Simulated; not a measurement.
# Co3B2Zr, r2SCAN: a self-consistent calculation at fixed positions

Program: an electronic-structure code (development build), plane waves with its own PAW datasets. The cell is a known structure type with other elements put in, at an estimated volume. It was generated, and needn't be a real material.

## Input

Lengths are in Å, energies in eV and positions fractional. Keys for the starting density, mixing and convergence are left out.

```yaml
crystal:
  lattice:
    - [2.410873, 4.175752, 0.0]
    - [-2.410873, 4.175752, 0.0]
    - [0.0, 0.0, 2.988782]
  atoms:
    - { symbol: Co, position: [0.5, 0.5, 0.5] }
    - { symbol: Co, position: [0.5, 0.0, 0.5] }
    - { symbol: Co, position: [0.0, 0.5, 0.5] }
    - { symbol: B, position: [0.3333, 0.3334, 0.0] }
    - { symbol: B, position: [0.6666, 0.6667, 0.0] }
    - { symbol: Zr, position: [0.0, 0.0, 0.0] }
kpoints:
  mp_grid: { grid: [4, 4, 6], shift: [0.0, 0.0, 0.0] }
magnetization:
  spin_polarized: false
scf:
  occupations: { method: tetrahedron }
  lower_state_search: "off"
hamiltonian:
  pseudopotentials: { kind: paw }
  xc: r2scan
basis:
  ecutwfc: 500
```

## Result

- Free energy: -19905.6717 eV per cell, -3317.6120 eV per atom (its zero depends on the PAW datasets)
- Valence electrons: 69
- k-points at the start of the run: 28
- Spin: not polarised

Electrons near each atom are the smooth valence density's integral over a sphere (radii in Å: Co 1.39, B 1.15, Zr 1.40). The spheres may overlap, only waves up to 11 Å⁻¹ are summed, and the values aren't ionic charges.

| Atom | Electrons |
|---|---|
| Co 1 | 17.67 |
| Co 2 | 17.67 |
| Co 3 | 17.67 |
| B 4 | 3.22 |
| B 5 | 3.22 |
| Zr 6 | 10.07 |

Long-wave Fourier components of the smooth valence density, as its integral over the cell times exp(-iG·r), in electrons:

| h k l | d, Å | Re | Im |
|---|---|---|---|
| 0 1 0 | 4.176 | -8.41 | 0.00 |
| 1 0 0 | 4.176 | -8.41 | 0.00 |
| 1 1 0 | 4.176 | -8.41 | 0.00 |
| 0 0 1 | 2.989 | -29.3 | 0.00 |
| 0 1 1 | 2.430 | 14.6 | 0.00 |
| 0 1 -1 | 2.430 | 14.6 | 0.00 |
| 1 0 1 | 2.430 | 14.6 | 0.00 |
| 1 0 -1 | 2.430 | 14.6 | 0.00 |
| 1 1 1 | 2.430 | 14.6 | 0.00 |
| 1 1 -1 | 2.430 | 14.6 | 0.00 |
| 1 -1 0 | 2.411 | -5.01 | 0.00 |
| 1 2 0 | 2.411 | -5.01 | 0.00 |
| 2 1 0 | 2.411 | -5.01 | 0.00 |
| 0 2 0 | 2.088 | 32.5 | 0.00 |

This state isn't known to be the ground state.
